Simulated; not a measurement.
# Co2MoB4, PBEsol: a self-consistent calculation at fixed positions

Program: an electronic-structure code (development build), plane waves with its own PAW datasets. The cell is strained, with displaced atoms. It was generated, and needn't be a real material.

## Input

Lengths are in Å, energies in eV and positions fractional. Keys for the starting density, mixing and convergence are left out.

```yaml
crystal:
  lattice:
    - [0.011853, 0.000669, 3.037474]
    - [3.095551, -0.014748, 0.012092]
    - [1.511745, 6.276888, -1.511298]
  atoms:
    - { symbol: Co, position: [0.193452, 0.818362, 0.36599] }
    - { symbol: Co, position: [0.817208, 0.171225, 0.643856] }
    - { symbol: Mo, position: [0.507397, 0.013826, 0.99809] }
    - { symbol: B, position: [0.385568, 0.623042, 0.751758] }
    - { symbol: B, position: [0.617132, 0.372526, 0.252143] }
    - { symbol: B, position: [0.939579, 0.558151, 0.881707] }
    - { symbol: B, position: [0.058966, 0.447104, 0.112136] }
kpoints:
  mp_grid: { grid: [6, 6, 3], shift: [0.0, 0.0, 0.0] }
magnetization:
  spin_polarized: false
scf:
  occupations: { method: tetrahedron }
  lower_state_search: "off"
hamiltonian:
  pseudopotentials: { kind: paw }
  xc: pbesol
basis:
  ecutwfc: 420
```

## Result

- Free energy: -15694.5183 eV per cell, -2242.0740 eV per atom (its zero depends on the PAW datasets)
- Valence electrons: 60
- k-points at the start of the run: 56
- Spin: not polarised

Electrons near each atom are the smooth valence density's integral over a sphere (radii in Å: Co 1.39, Mo 1.40, B 1.15). The spheres may overlap, only waves up to 11 Å⁻¹ are summed, and the values aren't ionic charges.

| Atom | Electrons |
|---|---|
| Co 1 | 16.92 |
| Co 2 | 17.03 |
| Mo 3 | 13.57 |
| B 4 | 3.38 |
| B 5 | 3.28 |
| B 6 | 4.06 |
| B 7 | 3.98 |

Long-wave Fourier components of the smooth valence density, as its integral over the cell times exp(-iG·r), in electrons:

| h k l | d, Å | Re | Im |
|---|---|---|---|
| 0 0 1 | 6.284 | -4.46 | 0.85 |
| 0 0 2 | 3.142 | 1.00 | 0.57 |
| 0 1 0 | 3.012 | 14.3 | -0.30 |
| 0 1 1 | 2.999 | 13.1 | -0.59 |
| 1 0 0 | 2.953 | 2.48 | 0.07 |
| 1 0 -1 | 2.952 | 4.95 | 0.38 |
| 0 1 -1 | 2.501 | -15.5 | -1.96 |
| 0 1 2 | 2.478 | -15.1 | 0.18 |
| 1 0 1 | 2.460 | -25.2 | 1.59 |
| 1 0 -2 | 2.458 | -25.5 | -0.20 |
| 1 1 0 | 2.176 | 15.2 | 0.70 |
| 1 -1 -1 | 2.160 | 15.1 | -0.89 |
| 0 0 3 | 2.095 | 21.1 | -1.49 |
| 1 1 -1 | 2.061 | -17.0 | 0.35 |

This state isn't known to be the ground state.
